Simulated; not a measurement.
# Zr2Cr4, revPBE with spin-orbit coupling: a self-consistent calculation at fixed positions

Program: an electronic-structure code (development build), plane waves with its own PAW datasets. The cell is a known structure type with other elements put in, at an estimated volume. It was generated, and needn't be a real material.

## Input

Lengths are in Å, energies in eV and positions fractional. Keys for the starting density, mixing and convergence are left out.

```yaml
crystal:
  lattice:
    - [0.0, 3.633527, 3.633527]
    - [3.633527, 0.0, 3.633527]
    - [3.633527, 3.633527, 0.0]
  atoms:
    - { symbol: Zr, position: [0.0, 0.0, 0.0] }
    - { symbol: Zr, position: [0.25, 0.25, 0.25] }
    - { symbol: Cr, position: [0.625, 0.625, 0.625] }
    - { symbol: Cr, position: [0.125, 0.625, 0.625] }
    - { symbol: Cr, position: [0.625, 0.625, 0.125] }
    - { symbol: Cr, position: [0.625, 0.125, 0.625] }
kpoints:
  mp_grid: { grid: [4, 4, 4], shift: [0.0, 0.0, 0.0] }
magnetization:
  noncollinear: true
  spin_orbit: true
scf:
  occupations: { method: fermi_dirac }
hamiltonian:
  pseudopotentials: { kind: paw_fr }
  xc: revpbe
basis:
  ecutwfc: 420
```

## Result

- Free energy: -21903.6624 eV per cell, -3650.6104 eV per atom (its zero depends on the PAW datasets)
- Energy extrapolated to zero smearing: -21903.6031 eV per cell
- Valence electrons: 80
- k-points at the start of the run: 8
- Spin: spinor wavefunctions, with every site's spin moment under 0.01 μB

Electrons near each atom are the smooth valence density's integral over a sphere (radii in Å: Zr 1.40, Cr 1.40). The spheres may overlap, only waves up to 11 Å⁻¹ are summed, and the values aren't ionic charges.

| Atom | Electrons |
|---|---|
| Zr 1 | 10.07 |
| Zr 2 | 10.07 |
| Cr 3 | 13.58 |
| Cr 4 | 13.58 |
| Cr 5 | 13.58 |
| Cr 6 | 13.58 |

Long-wave Fourier components of the smooth valence density, as its integral over the cell times exp(-iG·r), in electrons:

| h k l | d, Å | Re | Im |
|---|---|---|---|
| 0 0 1 | 4.196 | -7.77 | 7.77 |
| 0 1 0 | 4.196 | -7.77 | 7.77 |
| 1 0 0 | 4.196 | -7.77 | 7.77 |
| 1 1 1 | 4.196 | -7.77 | -7.77 |
| 0 1 -1 | 2.569 | 9.61 | 0.00 |
| 1 0 -1 | 2.569 | 9.61 | 0.00 |
| 1 1 2 | 2.569 | 9.61 | 0.00 |
| 1 2 1 | 2.569 | 9.61 | 0.00 |
| 1 -1 0 | 2.569 | 9.61 | 0.00 |
| 2 1 1 | 2.569 | 9.61 | 0.00 |
| 0 1 2 | 2.191 | 13.9 | 13.9 |
| 0 2 1 | 2.191 | 13.9 | 13.9 |
| 1 0 2 | 2.191 | 13.9 | 13.9 |
| 1 1 -1 | 2.191 | 13.9 | -13.9 |

This state isn't known to be the ground state.
